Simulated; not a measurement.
# Ge2Fe4O8, a composed functional: a self-consistent calculation at fixed positions

Program: an electronic-structure code (development build), plane waves with its own PAW datasets. The cell matches entry 9009520 of the Crystallography Open Database, at 1.039 times its volume per atom.

## Input

Lengths are in Å, energies in eV and positions fractional. Keys for the starting density, mixing and convergence are left out.

```yaml
crystal:
  lattice:
    - [0.0, 4.25989719, 4.25989719]
    - [4.25989719, 0.0, 4.25989719]
    - [4.25989719, 4.25989719, 0.0]
  atoms:
    - { symbol: Ge, position: [0.125, 0.125, 0.125] }
    - { symbol: Ge, position: [0.875, 0.875, 0.875] }
    - { symbol: Fe, position: [0.5, 0.5, 0.5] }
    - { symbol: Fe, position: [0.0, 0.5, 0.5] }
    - { symbol: Fe, position: [0.5, 0.5, 0.0] }
    - { symbol: Fe, position: [0.5, 0.0, 0.5] }
    - { symbol: O, position: [0.2466, 0.2466, 0.2466] }
    - { symbol: O, position: [0.2398, 0.7534, 0.7534] }
    - { symbol: O, position: [0.2466, 0.2466, 0.7602] }
    - { symbol: O, position: [0.7534, 0.2398, 0.7534] }
    - { symbol: O, position: [0.7602, 0.2466, 0.2466] }
    - { symbol: O, position: [0.7534, 0.7534, 0.7534] }
    - { symbol: O, position: [0.2466, 0.7602, 0.2466] }
    - { symbol: O, position: [0.7534, 0.7534, 0.2398] }
kpoints:
  mp_grid: { grid: [4, 4, 4], shift: [0.0, 0.0, 0.0] }
magnetization:
  spin_polarized: false
scf:
  occupations: { method: fermi_dirac, width: 0.0908 }
  lower_state_search: "off"
hamiltonian:
  pseudopotentials: { kind: paw }
  xc:
    exchange: { pbe: { weight: 1.0, kappa: 0.579, mu: 0.2571 } }
    correlation: pbe
basis:
  ecutwfc: 420
```

## Result

- Free energy: -31113.2572 eV per cell, -2222.3755 eV per atom (its zero depends on the PAW datasets)
- Energy extrapolated to zero smearing: -31113.0342 eV per cell
- Valence electrons: 140
- k-points at the start of the run: 8
- Spin: not polarised

Electrons near each atom are the smooth valence density's integral over a sphere (radii in Å: Ge 1.40, Fe 1.40, O 0.95). The spheres may overlap, only waves up to 11 Å⁻¹ are summed, and the values aren't ionic charges.

| Atom | Electrons |
|---|---|
| Ge 1 | 14.54 |
| Ge 2 | 14.54 |
| Fe 3 | 15.47 |
| Fe 4 | 15.47 |
| Fe 5 | 15.47 |
| Fe 6 | 15.47 |
| O 7 | 5.66 |
| O 8 | 5.66 |
| O 9 | 5.66 |
| O 10 | 5.66 |
| O 11 | 5.66 |
| O 12 | 5.66 |
| O 13 | 5.66 |
| O 14 | 5.66 |

Long-wave Fourier components of the smooth valence density, as its integral over the cell times exp(-iG·r), in electrons:

| h k l | d, Å | Re | Im |
|---|---|---|---|
| 0 0 1 | 4.919 | -9.78 | 0.00 |
| 0 1 0 | 4.919 | -9.78 | 0.00 |
| 1 0 0 | 4.919 | -9.78 | 0.00 |
| 1 1 1 | 4.919 | 9.78 | 0.00 |
| 0 1 -1 | 3.012 | 19.0 | 0.00 |
| 1 0 -1 | 3.012 | 19.0 | 0.00 |
| 1 1 2 | 3.012 | -19.0 | 0.00 |
| 1 2 1 | 3.012 | -19.0 | 0.00 |
| 1 -1 0 | 3.012 | 19.0 | 0.00 |
| 2 1 1 | 3.012 | -19.0 | 0.00 |
| 0 1 2 | 2.569 | -33.4 | 0.00 |
| 0 2 1 | 2.569 | -33.4 | 0.00 |
| 1 0 2 | 2.569 | -33.4 | 0.00 |
| 1 1 -1 | 2.569 | 33.4 | 0.00 |

This state isn't known to be the ground state.
